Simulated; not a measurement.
# Ba2Co2S4, PBE: a self-consistent calculation at fixed positions

Program: an electronic-structure code (development build), plane waves with its own PAW datasets. The cell matches entry 2010018 of the Crystallography Open Database, at 1.032 times its volume per atom.

## Input

Lengths are in Å, energies in eV and positions fractional. Keys for the starting density, mixing and convergence are left out.

```yaml
crystal:
  lattice:
    - [4.621265, 0.0, 0.0]
    - [0.0, 9.031325, 0.0]
    - [-0.034662, 0.0, 4.618102]
  atoms:
    - { symbol: Ba, position: [0.75, 0.1976, 0.75] }
    - { symbol: Ba, position: [0.25, 0.8024, 0.25] }
    - { symbol: Co, position: [0.75, 0.5938, 0.75] }
    - { symbol: Co, position: [0.25, 0.4062, 0.25] }
    - { symbol: S, position: [0.75, 0.849, 0.75] }
    - { symbol: S, position: [0.25, 0.151, 0.25] }
    - { symbol: S, position: [0.75, 0.5, 0.25] }
    - { symbol: S, position: [0.25, 0.5, 0.75] }
kpoints:
  mp_grid: { grid: [4, 2, 4], shift: [0.5, 0.5, 0.5] }
magnetization:
  spin_polarized: false
scf:
  occupations: { method: fermi_dirac }
  lower_state_search: "off"
hamiltonian:
  pseudopotentials: { kind: paw }
  xc: pbe
basis:
  ecutwfc: 420
```

## Result

- Free energy: -25768.2675 eV per cell, -3221.0334 eV per atom (its zero depends on the PAW datasets)
- Energy extrapolated to zero smearing: -25768.1234 eV per cell
- Valence electrons: 78
- k-points at the start of the run: 8
- Spin: not polarised

Electrons near each atom are the smooth valence density's integral over a sphere (radii in Å: Ba 1.40, Co 1.39, S 1.32). The spheres may overlap, only waves up to 11 Å⁻¹ are summed, and the values aren't ionic charges.

| Atom | Electrons |
|---|---|
| Ba 1 | 7.33 |
| Ba 2 | 7.33 |
| Co 3 | 16.50 |
| Co 4 | 16.50 |
| S 5 | 5.32 |
| S 6 | 5.32 |
| S 7 | 5.29 |
| S 8 | 5.29 |

Long-wave Fourier components of the smooth valence density, as its integral over the cell times exp(-iG·r), in electrons:

| h k l | d, Å | Re | Im |
|---|---|---|---|
| 0 1 0 | 9.031 | -26.1 | 0.00 |
| 0 2 0 | 4.516 | 7.52 | 0.00 |
| 1 1 0 | 4.114 | -12.3 | 0.00 |
| 1 -1 0 | 4.114 | 12.3 | 0.00 |
| 0 1 1 | 4.112 | -12.3 | 0.00 |
| 0 1 -1 | 4.112 | 12.3 | 0.00 |
| 1 0 -1 | 3.279 | 34.3 | 0.00 |
| 1 0 1 | 3.254 | -34.1 | 0.00 |
| 1 2 0 | 3.230 | 23.1 | 0.00 |
| 1 -2 0 | 3.230 | -23.1 | 0.00 |
| 0 2 1 | 3.229 | 23.1 | 0.00 |
| 0 2 -1 | 3.229 | -23.1 | 0.00 |
| 1 1 -1 | 3.082 | -10.1 | 0.00 |
| 1 -1 -1 | 3.082 | -10.1 | 0.00 |

This state isn't known to be the ground state.
